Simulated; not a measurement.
# Si10La2, a composed functional: a self-consistent calculation at fixed positions

Program: an electronic-structure code (development build), plane waves with its own PAW datasets. The cell is a known structure type with other elements put in, then strained and with its atoms displaced. It was generated, and needn't be a real material.

## Input

Lengths are in Å, energies in eV and positions fractional. Keys for the starting density, mixing and convergence are left out.

```yaml
crystal:
  lattice:
    - [4.837997, 0.001918, 0.010343]
    - [0.003799, 9.679673, -0.000133]
    - [-1.447933, -0.000652, 5.28163]
  atoms:
    - { symbol: Si, position: [0.220973, 0.247278, 0.536671] }
    - { symbol: Si, position: [0.779541, 0.74995, 0.443977] }
    - { symbol: La, position: [0.408533, 0.258139, 0.084277] }
    - { symbol: La, position: [0.542668, 0.760856, 0.837275] }
    - { symbol: Si, position: [0.822029, 0.052711, 0.884869] }
    - { symbol: Si, position: [0.230832, 0.569077, 0.105892] }
    - { symbol: Si, position: [0.229242, 0.961032, 0.101203] }
    - { symbol: Si, position: [0.77896, 0.457026, 0.906872] }
    - { symbol: Si, position: [0.893494, 0.100303, 0.52825] }
    - { symbol: Si, position: [0.10877, 0.579534, 0.446027] }
    - { symbol: Si, position: [0.107382, 0.882119, 0.39991] }
    - { symbol: Si, position: [0.887143, 0.426213, 0.550253] }
kpoints:
  mp_grid: { grid: [4, 2, 4], shift: [0.0, 0.0, 0.0] }
magnetization:
  spin_polarized: false
scf:
  occupations: { method: fermi_dirac, width: 0.1127 }
  lower_state_search: "off"
hamiltonian:
  pseudopotentials: { kind: paw }
  xc: { exchange: slater, correlation: lda }
basis:
  ecutwfc: 420
```

## Result

- Free energy: -18232.8887 eV per cell, -1519.4074 eV per atom (its zero depends on the PAW datasets)
- Energy extrapolated to zero smearing: -18232.7528 eV per cell
- Valence electrons: 62
- k-points at the start of the run: 20
- Spin: not polarised

Electrons near each atom are the smooth valence density's integral over a sphere (radii in Å: Si 1.40, La 1.40). The spheres may overlap, only waves up to 11 Å⁻¹ are summed, and the values aren't ionic charges.

| Atom | Electrons |
|---|---|
| Si 1 | 3.52 |
| Si 2 | 3.62 |
| La 3 | 8.31 |
| La 4 | 8.34 |
| Si 5 | 3.55 |
| Si 6 | 3.44 |
| Si 7 | 3.67 |
| Si 8 | 3.40 |
| Si 9 | 3.64 |
| Si 10 | 3.97 |
| Si 11 | 3.83 |
| Si 12 | 3.80 |

Long-wave Fourier components of the smooth valence density, as its integral over the cell times exp(-iG·r), in electrons:

| h k l | d, Å | Re | Im |
|---|---|---|---|
| 0 1 0 | 9.680 | -0.42 | 0.66 |
| 0 0 1 | 5.285 | 4.08 | 1.21 |
| 0 2 0 | 4.840 | -7.45 | 0.64 |
| 1 0 0 | 4.669 | -2.06 | -2.17 |
| 0 1 -1 | 4.638 | 4.80 | -2.23 |
| 0 1 1 | 4.638 | -3.72 | -2.04 |
| 1 1 0 | 4.206 | -3.67 | -0.88 |
| 1 -1 0 | 4.204 | 3.84 | 0.71 |
| 1 0 -1 | 4.068 | -4.12 | 0.33 |
| 1 1 -1 | 3.751 | -8.14 | 1.21 |
| 1 -1 -1 | 3.749 | 9.81 | -0.91 |
| 0 2 -1 | 3.569 | -2.19 | 2.23 |
| 0 2 1 | 3.569 | -2.28 | -0.73 |
| 1 2 0 | 3.361 | 10.7 | 0.25 |

This state isn't known to be the ground state.
